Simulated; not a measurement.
# Ir3ScSi, r2SCAN with spin-orbit coupling: a self-consistent calculation at fixed positions

Program: an electronic-structure code (development build), plane waves with its own PAW datasets. The cell is a known structure type with other elements put in, then strained and with its atoms displaced. It was generated, and needn't be a real material.

## Input

Lengths are in Å, energies in eV and positions fractional. Keys for the starting density, mixing and convergence are left out.

```yaml
crystal:
  lattice:
    - [4.179961, -0.016901, -0.011466]
    - [-0.016901, 4.181181, 0.078187]
    - [-0.011466, 0.078187, 4.164227]
  atoms:
    - { symbol: Ir, position: [0.021443, 0.504258, 0.499627] }
    - { symbol: Ir, position: [0.509004, 0.004653, 0.515412] }
    - { symbol: Ir, position: [0.511645, 0.490356, 0.997762] }
    - { symbol: Sc, position: [0.001828, 0.989075, 0.013802] }
    - { symbol: Si, position: [0.50303, 0.518013, 0.472626] }
kpoints:
  mp_grid: { grid: [4, 4, 4], shift: [0.0, 0.0, 0.5] }
magnetization:
  noncollinear: true
  spin_orbit: true
scf:
  occupations: { method: methfessel_paxton, width: 0.0599 }
hamiltonian:
  pseudopotentials: { kind: paw_fr }
  xc: r2scan
basis:
  ecutwfc: 500
```

## Result

- Free energy: -38549.4210 eV per cell, -7709.8842 eV per atom (its zero depends on the PAW datasets)
- Energy extrapolated to zero smearing: -38549.4211 eV per cell
- Valence electrons: 66
- k-points at the start of the run: 32
- Spin: spinor wavefunctions, with every site's spin moment under 0.01 μB

Electrons near each atom are the smooth valence density's integral over a sphere (radii in Å: Ir 1.40, Sc 1.40, Si 1.40). The spheres may overlap, only waves up to 11 Å⁻¹ are summed, and the values aren't ionic charges.

| Atom | Electrons |
|---|---|
| Ir 1 | 16.54 |
| Ir 2 | 16.53 |
| Ir 3 | 16.57 |
| Sc 4 | 9.51 |
| Si 5 | 7.33 |

Long-wave Fourier components of the smooth valence density, as its integral over the cell times exp(-iG·r), in electrons:

| h k l | d, Å | Re | Im |
|---|---|---|---|
| 1 0 0 | 4.180 | -7.05 | -0.12 |
| 0 1 0 | 4.179 | -6.96 | 0.00 |
| 0 0 1 | 4.162 | -6.90 | 0.31 |
| 0 1 1 | 3.006 | -2.54 | 0.25 |
| 1 -1 0 | 2.967 | -2.68 | -0.33 |
| 1 0 -1 | 2.957 | -2.55 | 2.87 |
| 1 1 0 | 2.944 | -2.48 | 2.53 |
| 1 0 1 | 2.942 | -2.69 | 0.01 |
| 0 1 -1 | 2.895 | -2.73 | -0.80 |
| 1 -1 -1 | 2.451 | 28.1 | -1.42 |
| 1 1 1 | 2.429 | 27.7 | -2.86 |
| 1 -1 1 | 2.382 | 27.0 | -3.66 |
| 1 1 -1 | 2.378 | 27.0 | -0.49 |
| 2 0 0 | 2.090 | 22.6 | -3.33 |

This state isn't known to be the ground state.
